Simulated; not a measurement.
# Ga2S4Ag, r2SCAN: a self-consistent calculation at fixed positions

Program: an electronic-structure code (development build), plane waves with its own PAW datasets. The cell is a crystal's, with a point defect. It was generated, and needn't be a real material.

## Input

Lengths are in Å, energies in eV and positions fractional. Keys for the starting density, mixing and convergence are left out.

```yaml
crystal:
  lattice:
    - [0.036567, 5.639305, -0.008205]
    - [5.584101, 0.036567, 0.032354]
    - [2.781107, 2.845348, -4.98621]
  atoms:
    - { symbol: Ga, position: [0.506632, 0.498598, 0.005139] }
    - { symbol: Ga, position: [0.746778, 0.241051, 0.492232] }
    - { symbol: S, position: [0.980952, 0.993808, 0.011669] }
    - { symbol: S, position: [0.384126, 0.380108, 0.733922] }
    - { symbol: S, position: [0.564084, 0.117314, 0.290154] }
    - { symbol: S, position: [0.870939, 0.868629, 0.730042] }
    - { symbol: Ag, position: [0.144412, 0.577404, 0.28504] }
kpoints:
  mp_grid: { grid: [4, 4, 4], shift: [0.0, 0.5, 0.5] }
magnetization:
  spin_polarized: false
scf:
  occupations: { method: fermi_dirac }
  lower_state_search: "off"
hamiltonian:
  pseudopotentials: { kind: paw }
  xc: r2scan
basis:
  ecutwfc: 500
```

## Result

- Free energy: -18806.7727 eV per cell, -2686.6818 eV per atom (its zero depends on the PAW datasets)
- Energy extrapolated to zero smearing: -18806.7084 eV per cell
- Valence electrons: 69
- k-points at the start of the run: 32
- Spin: not polarised

Electrons near each atom are the smooth valence density's integral over a sphere (radii in Å: Ga 1.40, S 1.32, Ag 1.40). The spheres may overlap, only waves up to 11 Å⁻¹ are summed, and the values aren't ionic charges.

| Atom | Electrons |
|---|---|
| Ga 1 | 12.40 |
| Ga 2 | 12.32 |
| S 3 | 5.05 |
| S 4 | 5.23 |
| S 5 | 5.30 |
| S 6 | 5.29 |
| Ag 7 | 18.21 |

Long-wave Fourier components of the smooth valence density, as its integral over the cell times exp(-iG·r), in electrons:

| h k l | d, Å | Re | Im |
|---|---|---|---|
| 0 0 1 | 4.998 | -1.28 | -12.5 |
| 1 0 1 | 4.918 | -18.0 | -13.8 |
| 1 0 0 | 4.905 | -1.30 | 1.24 |
| 0 1 0 | 4.899 | -17.3 | -6.15 |
| 0 1 1 | 4.851 | -1.41 | 20.5 |
| 1 1 1 | 3.994 | 14.9 | -2.22 |
| 1 -1 0 | 3.942 | -5.98 | 4.89 |
| 1 1 0 | 3.130 | 17.7 | 21.7 |
| 1 -1 1 | 3.111 | 28.0 | 17.9 |
| 1 1 2 | 3.111 | 18.7 | -20.1 |
| 1 -1 -1 | 3.080 | 19.0 | -20.7 |
| 0 1 -1 | 2.876 | -8.46 | -1.00 |
| 1 0 2 | 2.873 | -8.61 | 19.4 |
| 1 0 -1 | 2.865 | 0.75 | -1.10 |

This state isn't known to be the ground state.
